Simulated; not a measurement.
# Rb4HP2, r2SCAN: a self-consistent calculation at fixed positions

Program: an electronic-structure code (development build), plane waves with its own PAW datasets. The cell is a known structure type with other elements put in, at an estimated volume. It was generated, and needn't be a real material.

## Input

Lengths are in Å, energies in eV and positions fractional. Keys for the starting density, mixing and convergence are left out.

```yaml
crystal:
  lattice:
    - [2.844773, 4.927292, 0.0]
    - [-2.844773, 4.927292, 0.0]
    - [0.0, -3.284858, 9.021739]
  atoms:
    - { symbol: Rb, position: [0.3891, 0.3891, 0.1673] }
    - { symbol: Rb, position: [0.6109, 0.6109, 0.8327] }
    - { symbol: H, position: [0.0, 0.0, 0.0] }
    - { symbol: P, position: [0.0883, 0.0883, 0.2649] }
    - { symbol: P, position: [0.9117, 0.9117, 0.7351] }
    - { symbol: Rb, position: [0.208, 0.208, 0.624] }
    - { symbol: Rb, position: [0.792, 0.792, 0.376] }
kpoints:
  mp_grid: { grid: [4, 4, 2], shift: [0.5, 0.5, 0.0] }
magnetization:
  spin_polarized: false
scf:
  occupations: { method: fermi_dirac }
  lower_state_search: "off"
hamiltonian:
  pseudopotentials: { kind: paw }
  xc: r2scan
basis:
  ecutwfc: 500
```

## Result

- Free energy: -14646.3273 eV per cell, -2092.3325 eV per atom (its zero depends on the PAW datasets)
- Energy extrapolated to zero smearing: -14646.2098 eV per cell
- Valence electrons: 47
- k-points at the start of the run: 12
- Spin: not polarised

Electrons near each atom are the smooth valence density's integral over a sphere (radii in Å: Rb 1.40, H 0.66, P 1.39). The spheres may overlap, only waves up to 11 Å⁻¹ are summed, and the values aren't ionic charges.

| Atom | Electrons |
|---|---|
| Rb 1 | 7.47 |
| Rb 2 | 7.47 |
| H 3 | 0.46 |
| P 4 | 4.17 |
| P 5 | 4.17 |
| Rb 6 | 7.49 |
| Rb 7 | 7.49 |

Long-wave Fourier components of the smooth valence density, as its integral over the cell times exp(-iG·r), in electrons:

| h k l | d, Å | Re | Im |
|---|---|---|---|
| 0 0 1 | 9.022 | -3.39 | 0.00 |
| 1 1 -1 | 4.848 | 0.73 | 0.00 |
| 0 1 0 | 4.848 | 0.73 | 0.00 |
| 1 0 0 | 4.848 | 0.73 | 0.00 |
| 1 0 -1 | 4.630 | -4.51 | 0.00 |
| 0 1 -1 | 4.630 | -4.51 | 0.00 |
| 1 1 0 | 4.630 | -4.51 | 0.00 |
| 0 0 2 | 4.511 | -12.2 | 0.00 |
| 0 1 1 | 3.983 | -7.78 | 0.00 |
| 1 0 1 | 3.983 | -7.78 | 0.00 |
| 1 1 -2 | 3.983 | -7.78 | 0.00 |
| 0 1 -2 | 3.644 | 15.6 | 0.00 |
| 1 0 -2 | 3.644 | 15.6 | 0.00 |
| 1 1 1 | 3.644 | 15.6 | 0.00 |

This state isn't known to be the ground state.
